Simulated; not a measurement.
# Rh9La3, a composed functional: a self-consistent calculation at fixed positions

Program: an electronic-structure code (development build), plane waves with its own PAW datasets. The cell is a known structure type with other elements put in, at an estimated volume. It was generated, and needn't be a real material.

## Input

Lengths are in Å, energies in eV and positions fractional. Keys for the starting density, mixing and convergence are left out.

```yaml
crystal:
  lattice:
    - [2.635762, 4.565269, 0.0]
    - [-2.635762, 4.565269, 0.0]
    - [0.0, -3.043513, 8.640771]
  atoms:
    - { symbol: Rh, position: [0.5, 0.5, 0.5] }
    - { symbol: Rh, position: [0.3333, 0.3333, 0.9999] }
    - { symbol: Rh, position: [0.6667, 0.6667, 0.0001] }
    - { symbol: Rh, position: [0.5833, 0.0833, 0.2499] }
    - { symbol: Rh, position: [0.5833, 0.5833, 0.2499] }
    - { symbol: Rh, position: [0.0833, 0.5833, 0.2499] }
    - { symbol: Rh, position: [0.4167, 0.9167, 0.7501] }
    - { symbol: Rh, position: [0.9167, 0.4167, 0.7501] }
    - { symbol: Rh, position: [0.4167, 0.4167, 0.7501] }
    - { symbol: La, position: [0.143, 0.143, 0.429] }
    - { symbol: La, position: [0.857, 0.857, 0.571] }
    - { symbol: La, position: [0.0, 0.0, 0.0] }
kpoints:
  mp_grid: { grid: [4, 4, 2], shift: [0.0, 0.0, 0.5] }
magnetization:
  spin_polarized: false
scf:
  occupations: { method: methfessel_paxton, width: 0.0135 }
  lower_state_search: "off"
hamiltonian:
  pseudopotentials: { kind: paw }
  xc: { exchange: { b88: 0.13, pbe: 0.87 }, correlation: pbe }
basis:
  ecutwfc: 420
```

## Result

- Free energy: -76411.2354 eV per cell, -6367.6029 eV per atom (its zero depends on the PAW datasets)
- Energy extrapolated to zero smearing: -76411.2351 eV per cell
- Valence electrons: 186
- k-points at the start of the run: 10
- Spin: not polarised

Electrons near each atom are the smooth valence density's integral over a sphere (radii in Å: Rh 1.40, La 1.40). The spheres may overlap, only waves up to 11 Å⁻¹ are summed, and the values aren't ionic charges.

| Atom | Electrons |
|---|---|
| Rh 1 | 16.50 |
| Rh 2 | 16.38 |
| Rh 3 | 16.38 |
| Rh 4 | 16.47 |
| Rh 5 | 16.47 |
| Rh 6 | 16.47 |
| Rh 7 | 16.47 |
| Rh 8 | 16.47 |
| Rh 9 | 16.47 |
| La 10 | 8.44 |
| La 11 | 8.44 |
| La 12 | 8.28 |

Long-wave Fourier components of the smooth valence density, as its integral over the cell times exp(-iG·r), in electrons:

| h k l | d, Å | Re | Im |
|---|---|---|---|
| 0 0 1 | 8.641 | 8.32 | 0.00 |
| 1 1 -1 | 4.496 | -35.9 | 0.00 |
| 0 1 0 | 4.496 | -35.9 | 0.00 |
| 1 0 0 | 4.496 | -35.9 | 0.00 |
| 0 0 2 | 4.320 | -25.6 | 0.00 |
| 1 1 0 | 4.306 | -9.90 | 0.00 |
| 0 1 -1 | 4.306 | -9.90 | 0.00 |
| 1 0 -1 | 4.306 | -9.90 | 0.00 |
| 1 1 -2 | 3.732 | 8.08 | 0.00 |
| 0 1 1 | 3.732 | 8.07 | 0.00 |
| 1 0 1 | 3.732 | 8.07 | 0.00 |
| 1 1 1 | 3.426 | -0.50 | 0.00 |
| 0 1 -2 | 3.426 | -0.50 | 0.00 |
| 1 0 -2 | 3.426 | -0.50 | 0.00 |

This state isn't known to be the ground state.
